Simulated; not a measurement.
# O6Ba2MoMn, PBE: a self-consistent calculation at fixed positions

Program: an electronic-structure code (development build), plane waves with its own PAW datasets. The cell is strained, with displaced atoms. It was generated, and needn't be a real material.

## Input

Lengths are in Å, energies in eV and positions fractional. Keys for the starting density, mixing and convergence are left out.

```yaml
crystal:
  lattice:
    - [-0.150341, 3.869098, 4.105876]
    - [4.019949, -0.155883, 4.111419]
    - [4.100478, 3.95517, -0.236413]
  atoms:
    - { symbol: O, position: [0.738302, 0.263262, 0.262708] }
    - { symbol: O, position: [0.264986, 0.737674, 0.267112] }
    - { symbol: O, position: [0.273952, 0.736239, 0.739849] }
    - { symbol: O, position: [0.741836, 0.261405, 0.730917] }
    - { symbol: O, position: [0.248969, 0.263542, 0.736647] }
    - { symbol: O, position: [0.737271, 0.73424, 0.264209] }
    - { symbol: Ba, position: [0.253447, 0.253419, 0.2543] }
    - { symbol: Ba, position: [0.755256, 0.754726, 0.745548] }
    - { symbol: Mo, position: [0.505119, 0.506136, 0.492862] }
    - { symbol: Mn, position: [0.007346, 0.991581, 0.993389] }
kpoints:
  mp_grid: { grid: [4, 4, 4], shift: [0.5, 0.5, 0.5] }
magnetization:
  spin_polarized: false
scf:
  occupations: { method: fermi_dirac }
  lower_state_search: "off"
hamiltonian:
  pseudopotentials: { kind: paw }
  xc: pbe
basis:
  ecutwfc: 420
```

## Result

- Free energy: -24165.3330 eV per cell, -2416.5333 eV per atom (its zero depends on the PAW datasets)
- Energy extrapolated to zero smearing: -24165.2316 eV per cell
- Valence electrons: 85
- k-points at the start of the run: 32
- Spin: not polarised

Electrons near each atom are the smooth valence density's integral over a sphere (radii in Å: O 0.95, Ba 1.40, Mo 1.40, Mn 1.40). The spheres may overlap, only waves up to 11 Å⁻¹ are summed, and the values aren't ionic charges.

| Atom | Electrons |
|---|---|
| O 1 | 5.66 |
| O 2 | 5.72 |
| O 3 | 5.67 |
| O 4 | 5.69 |
| O 5 | 5.62 |
| O 6 | 5.67 |
| Ba 7 | 7.39 |
| Ba 8 | 7.39 |
| Mo 9 | 13.58 |
| Mn 10 | 14.32 |

Long-wave Fourier components of the smooth valence density, as its integral over the cell times exp(-iG·r), in electrons:

| h k l | d, Å | Re | Im |
|---|---|---|---|
| 0 0 1 | 4.898 | -1.27 | 0.09 |
| 0 1 0 | 4.784 | -0.60 | 1.01 |
| 1 0 0 | 4.765 | -0.24 | -0.22 |
| 1 1 1 | 4.543 | 0.25 | 0.84 |
| 1 1 0 | 4.216 | 21.4 | -1.13 |
| 0 1 1 | 4.130 | 21.3 | 1.68 |
| 1 0 1 | 3.984 | 21.4 | 0.44 |
| 1 0 -1 | 3.037 | 16.0 | -2.11 |
| 0 1 -1 | 2.986 | 15.9 | -0.67 |
| 1 -1 0 | 2.896 | 15.2 | -0.10 |
| 1 2 1 | 2.871 | 14.8 | -0.12 |
| 1 1 2 | 2.840 | 14.8 | 1.62 |
| 2 1 1 | 2.813 | 14.5 | -2.09 |
| 1 1 -1 | 2.604 | 3.24 | 0.57 |

This state isn't known to be the ground state.
